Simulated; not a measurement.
# V2Cd2Hg2O8, r2SCAN: a self-consistent calculation at fixed positions

Program: an electronic-structure code (development build), plane waves with its own PAW datasets. The cell is a known structure type with other elements put in, then strained and with its atoms displaced. It was generated, and needn't be a real material.

## Input

Lengths are in Å, energies in eV and positions fractional. Keys for the starting density, mixing and convergence are left out.

```yaml
crystal:
  lattice:
    - [3.101017, 4.740198, -0.036557]
    - [3.123576, -4.754934, 0.021889]
    - [0.016435, 0.042779, -6.998809]
  atoms:
    - { symbol: V, position: [0.341828, 0.664075, 0.251545] }
    - { symbol: V, position: [0.625986, 0.365873, 0.741257] }
    - { symbol: Cd, position: [0.017729, 0.015554, 0.487142] }
    - { symbol: Cd, position: [0.043764, 0.007869, 0.006873] }
    - { symbol: Hg, position: [0.675081, 0.316951, 0.262805] }
    - { symbol: Hg, position: [0.334557, 0.709007, 0.740003] }
    - { symbol: O, position: [0.690306, 0.758537, 0.246549] }
    - { symbol: O, position: [0.288213, 0.239867, 0.731549] }
    - { symbol: O, position: [0.779079, 0.708848, 0.748728] }
    - { symbol: O, position: [0.227589, 0.294289, 0.230224] }
    - { symbol: O, position: [0.269426, 0.746056, 0.463778] }
    - { symbol: O, position: [0.770027, 0.25873, 0.968442] }
    - { symbol: O, position: [0.754631, 0.253322, 0.555859] }
    - { symbol: O, position: [0.233021, 0.739544, 0.036163] }
kpoints:
  mp_grid: { grid: [4, 4, 3], shift: [0.0, 0.0, 0.5] }
magnetization:
  spin_polarized: false
scf:
  occupations: { method: fermi_dirac, width: 0.0309 }
  lower_state_search: "off"
hamiltonian:
  pseudopotentials: { kind: paw }
  xc: r2scan
basis:
  ecutwfc: 500
```

## Result

- Free energy: -54574.2439 eV per cell, -3898.1603 eV per atom (its zero depends on the PAW datasets)
- Energy extrapolated to zero smearing: -54574.2382 eV per cell
- Valence electrons: 154
- k-points at the start of the run: 26
- Spin: not polarised

Electrons near each atom are the smooth valence density's integral over a sphere (radii in Å: V 1.40, Cd 1.40, Hg 1.40, O 0.95). The spheres may overlap, only waves up to 11 Å⁻¹ are summed, and the values aren't ionic charges.

| Atom | Electrons |
|---|---|
| V 1 | 14.00 |
| V 2 | 13.74 |
| Cd 3 | 18.46 |
| Cd 4 | 18.55 |
| Hg 5 | 18.55 |
| Hg 6 | 18.65 |
| O 7 | 5.61 |
| O 8 | 5.69 |
| O 9 | 5.63 |
| O 10 | 5.62 |
| O 11 | 5.83 |
| O 12 | 5.55 |
| O 13 | 5.70 |
| O 14 | 5.72 |

Long-wave Fourier components of the smooth valence density, as its integral over the cell times exp(-iG·r), in electrons:

| h k l | d, Å | Re | Im |
|---|---|---|---|
| 0 0 1 | 6.998 | -2.81 | -1.77 |
| 0 1 0 | 5.217 | 7.13 | -0.46 |
| 1 0 0 | 5.194 | 3.21 | -7.51 |
| 1 -1 0 | 4.747 | 4.33 | -4.50 |
| 1 0 1 | 4.192 | 8.71 | -6.08 |
| 0 1 -1 | 4.188 | 8.41 | 2.02 |
| 0 1 1 | 4.177 | -7.05 | 0.18 |
| 1 0 -1 | 4.150 | -2.88 | 0.22 |
| 1 -1 1 | 3.951 | 4.68 | -2.46 |
| 1 -1 -1 | 3.906 | -2.88 | -2.80 |
| 0 0 2 | 3.499 | -18.8 | -3.10 |
| 1 1 0 | 3.112 | 68.3 | -11.1 |
| 1 0 2 | 2.917 | 46.0 | -3.49 |
| 0 1 -2 | 2.910 | 45.0 | -4.65 |

This state isn't known to be the ground state.
